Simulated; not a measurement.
# BiB2, r2SCAN: a self-consistent calculation at fixed positions

Program: an electronic-structure code (development build), plane waves with its own PAW datasets. The cell is a known structure type with other elements put in, then strained and with its atoms displaced. It was generated, and needn't be a real material.

## Input

Lengths are in Å, energies in eV and positions fractional. Keys for the starting density, mixing and convergence are left out.

```yaml
crystal:
  lattice:
    - [3.553317, 0.015847, -0.066206]
    - [-1.762934, 3.107614, 0.082431]
    - [-0.066864, 0.057524, 3.627516]
  atoms:
    - { symbol: Bi, position: [0.982194, 0.993021, 0.987574] }
    - { symbol: B, position: [0.323579, 0.661145, 0.514333] }
    - { symbol: B, position: [0.63185, 0.318003, 0.477762] }
kpoints:
  mp_grid: { grid: [6, 6, 5], shift: [0.0, 0.0, 0.0] }
magnetization:
  spin_polarized: false
scf:
  occupations: { method: fermi_dirac, width: 0.0302 }
  lower_state_search: "off"
hamiltonian:
  pseudopotentials: { kind: paw }
  xc: r2scan
basis:
  ecutwfc: 500
```

## Result

- Free energy: -12720.2099 eV per cell, -4240.0700 eV per atom (its zero depends on the PAW datasets)
- Energy extrapolated to zero smearing: -12720.2088 eV per cell
- Valence electrons: 21
- k-points at the start of the run: 92
- Spin: not polarised

Electrons near each atom are the smooth valence density's integral over a sphere (radii in Å: Bi 1.40, B 1.15). The spheres may overlap, only waves up to 11 Å⁻¹ are summed, and the values aren't ionic charges.

| Atom | Electrons |
|---|---|
| Bi 1 | 12.85 |
| B 2 | 2.65 |
| B 3 | 2.64 |

Long-wave Fourier components of the smooth valence density, as its integral over the cell times exp(-iG·r), in electrons:

| h k l | d, Å | Re | Im |
|---|---|---|---|
| 0 0 1 | 3.624 | 5.90 | 0.64 |
| 0 1 0 | 3.114 | 6.80 | 0.27 |
| 1 0 0 | 3.098 | 6.47 | 0.68 |
| 1 -1 0 | 3.072 | 6.76 | 0.45 |
| 1 -1 -1 | 2.401 | 6.92 | -0.01 |
| 0 1 1 | 2.400 | 6.54 | 0.78 |
| 1 0 -1 | 2.374 | 6.63 | 0.29 |
| 1 0 1 | 2.336 | 6.67 | 1.25 |
| 0 1 -1 | 2.326 | 6.59 | -0.15 |
| 1 -1 1 | 2.290 | 6.02 | 0.86 |
| 0 0 2 | 1.812 | 4.01 | 0.58 |
| 1 1 0 | 1.800 | 3.88 | 0.63 |
| 1 -2 0 | 1.785 | 3.82 | 0.09 |
| 2 -1 0 | 1.776 | 3.70 | 0.69 |

This state isn't known to be the ground state.
